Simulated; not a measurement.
# Y2Cr2O8, PBE: a self-consistent calculation at fixed positions

Program: an electronic-structure code (development build), plane waves with its own PAW datasets. The cell matches entry 1008143 of the Crystallography Open Database, at 1.023 times its volume per atom.

## Input

Lengths are in Å, energies in eV and positions fractional. Keys for the starting density, mixing and convergence are left out.

```yaml
crystal:
  lattice:
    - [-3.583202, 3.583202, 3.149409]
    - [3.583202, -3.583202, 3.149409]
    - [3.583202, 3.583202, -3.149409]
  atoms:
    - { symbol: "Y", position: [0.0, 0.0, 0.0] }
    - { symbol: "Y", position: [0.75, 0.25, 0.5] }
    - { symbol: Cr, position: [0.5, 0.5, 0.0] }
    - { symbol: Cr, position: [0.25, 0.75, 0.5] }
    - { symbol: O, position: [0.514, 0.332, 0.182] }
    - { symbol: O, position: [0.082, 0.4, 0.318] }
    - { symbol: O, position: [0.15, 0.332, 0.818] }
    - { symbol: O, position: [0.082, 0.764, 0.682] }
    - { symbol: O, position: [0.236, 0.918, 0.318] }
    - { symbol: O, position: [0.668, 0.486, 0.818] }
    - { symbol: O, position: [0.6, 0.918, 0.682] }
    - { symbol: O, position: [0.668, 0.85, 0.182] }
kpoints:
  mp_grid: { grid: [4, 4, 4], shift: [0.5, 0.5, 0.5] }
magnetization:
  spin_polarized: false
scf:
  occupations: { method: fermi_dirac }
  lower_state_search: "off"
hamiltonian:
  pseudopotentials: { kind: paw }
  xc: pbe
basis:
  ecutwfc: 420
```

## Result

- Free energy: -19004.0005 eV per cell, -1583.6667 eV per atom (its zero depends on the PAW datasets)
- Energy extrapolated to zero smearing: -19003.8381 eV per cell
- Valence electrons: 98
- k-points at the start of the run: 11
- Spin: not polarised

Electrons near each atom are the smooth valence density's integral over a sphere (radii in Å: Y 1.40, Cr 1.40, O 0.95). The spheres may overlap, only waves up to 11 Å⁻¹ are summed, and the values aren't ionic charges.

| Atom | Electrons |
|---|---|
| Y 1 | 8.83 |
| Y 2 | 8.83 |
| Cr 3 | 16.40 |
| Cr 4 | 16.40 |
| O 5 | 5.74 |
| O 6 | 5.74 |
| O 7 | 5.74 |
| O 8 | 5.74 |
| O 9 | 5.74 |
| O 10 | 5.74 |
| O 11 | 5.74 |
| O 12 | 5.74 |

Long-wave Fourier components of the smooth valence density, as its integral over the cell times exp(-iG·r), in electrons:

| h k l | d, Å | Re | Im |
|---|---|---|---|
| 0 1 0 | 4.731 | -5.82 | 5.82 |
| 0 1 -1 | 4.731 | -5.82 | -5.82 |
| 1 0 0 | 4.731 | -5.82 | -5.82 |
| 1 0 -1 | 4.731 | -5.82 | 5.82 |
| 1 -1 1 | 3.583 | 39.5 | 0.00 |
| 1 -1 -1 | 3.583 | 39.5 | 0.00 |
| 2 -1 -1 | 2.856 | -11.0 | -11.0 |
| 0 1 1 | 2.856 | -11.0 | -11.0 |
| 0 1 -2 | 2.856 | -11.0 | 11.0 |
| 1 0 1 | 2.856 | -11.0 | 11.0 |
| 1 0 -2 | 2.856 | -11.0 | -11.0 |
| 1 -2 0 | 2.856 | -11.0 | 11.0 |
| 1 -2 1 | 2.856 | -11.0 | -11.0 |
| 2 -1 0 | 2.856 | -11.0 | 11.0 |

This state isn't known to be the ground state.
